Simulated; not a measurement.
# O6Li6Se, PBE: a self-consistent calculation at fixed positions

Program: an electronic-structure code (development build), plane waves with its own PAW datasets. The cell is a known structure type with other elements put in, at an estimated volume. It was generated, and needn't be a real material.

## Input

Lengths are in Å, energies in eV and positions fractional. Keys for the starting density, mixing and convergence are left out.

```yaml
crystal:
  lattice:
    - [3.943288, 2.27666, 2.311702]
    - [-3.943288, 2.27666, 2.311702]
    - [0.0, -4.55332, 2.311702]
  atoms:
    - { symbol: O, position: [0.9366, 0.2212, 0.3198] }
    - { symbol: O, position: [0.3198, 0.9366, 0.2212] }
    - { symbol: O, position: [0.2212, 0.3198, 0.9366] }
    - { symbol: O, position: [0.0634, 0.7788, 0.6802] }
    - { symbol: O, position: [0.6802, 0.0634, 0.7788] }
    - { symbol: O, position: [0.7788, 0.6802, 0.0634] }
    - { symbol: Li, position: [0.5912, 0.2941, 0.0876] }
    - { symbol: Li, position: [0.0876, 0.5912, 0.2941] }
    - { symbol: Li, position: [0.2941, 0.0876, 0.5912] }
    - { symbol: Li, position: [0.4088, 0.7059, 0.9124] }
    - { symbol: Li, position: [0.9124, 0.4088, 0.7059] }
    - { symbol: Li, position: [0.7059, 0.9124, 0.4088] }
    - { symbol: Se, position: [0.0, 0.0, 0.0] }
kpoints:
  mp_grid: { grid: [4, 4, 4], shift: [0.0, 0.0, 0.0] }
magnetization:
  spin_polarized: false
scf:
  occupations: { method: methfessel_paxton, width: 0.0632 }
  lower_state_search: "off"
hamiltonian:
  pseudopotentials: { kind: paw }
  xc: pbe
basis:
  ecutwfc: 420
```

## Result

- Free energy: -10108.0143 eV per cell, -777.5396 eV per atom (its zero depends on the PAW datasets)
- Energy extrapolated to zero smearing: -10108.0143 eV per cell
- Valence electrons: 70
- k-points at the start of the run: 14
- Spin: not polarised

Electrons near each atom are the smooth valence density's integral over a sphere (radii in Å: O 0.95, Li 1.40, Se 1.40). The spheres may overlap, only waves up to 11 Å⁻¹ are summed, and the values aren't ionic charges.

| Atom | Electrons |
|---|---|
| O 1 | 5.68 |
| O 2 | 5.68 |
| O 3 | 5.68 |
| O 4 | 5.68 |
| O 5 | 5.68 |
| O 6 | 5.68 |
| Li 7 | 3.56 |
| Li 8 | 3.56 |
| Li 9 | 3.56 |
| Li 10 | 3.56 |
| Li 11 | 3.56 |
| Li 12 | 3.56 |
| Se 13 | 16.17 |

Long-wave Fourier components of the smooth valence density, as its integral over the cell times exp(-iG·r), in electrons:

| h k l | d, Å | Re | Im |
|---|---|---|---|
| 0 1 0 | 4.866 | 19.5 | 0.00 |
| 1 0 0 | 4.866 | 19.5 | 0.00 |
| 0 0 1 | 4.866 | 19.5 | 0.00 |
| 1 -1 0 | 3.943 | 6.11 | 0.00 |
| 0 1 -1 | 3.943 | 6.11 | 0.00 |
| 1 0 -1 | 3.943 | 6.11 | 0.00 |
| 0 1 1 | 3.092 | 4.68 | 0.00 |
| 1 0 1 | 3.092 | 4.68 | 0.00 |
| 1 1 0 | 3.092 | 4.68 | 0.00 |
| 1 -1 1 | 3.064 | 16.3 | 0.00 |
| 1 -1 -1 | 3.064 | 16.3 | 0.00 |
| 1 1 -1 | 3.064 | 16.3 | 0.00 |
| 0 2 0 | 2.433 | 2.38 | 0.00 |
| 2 0 0 | 2.433 | 2.38 | 0.00 |

This state isn't known to be the ground state.
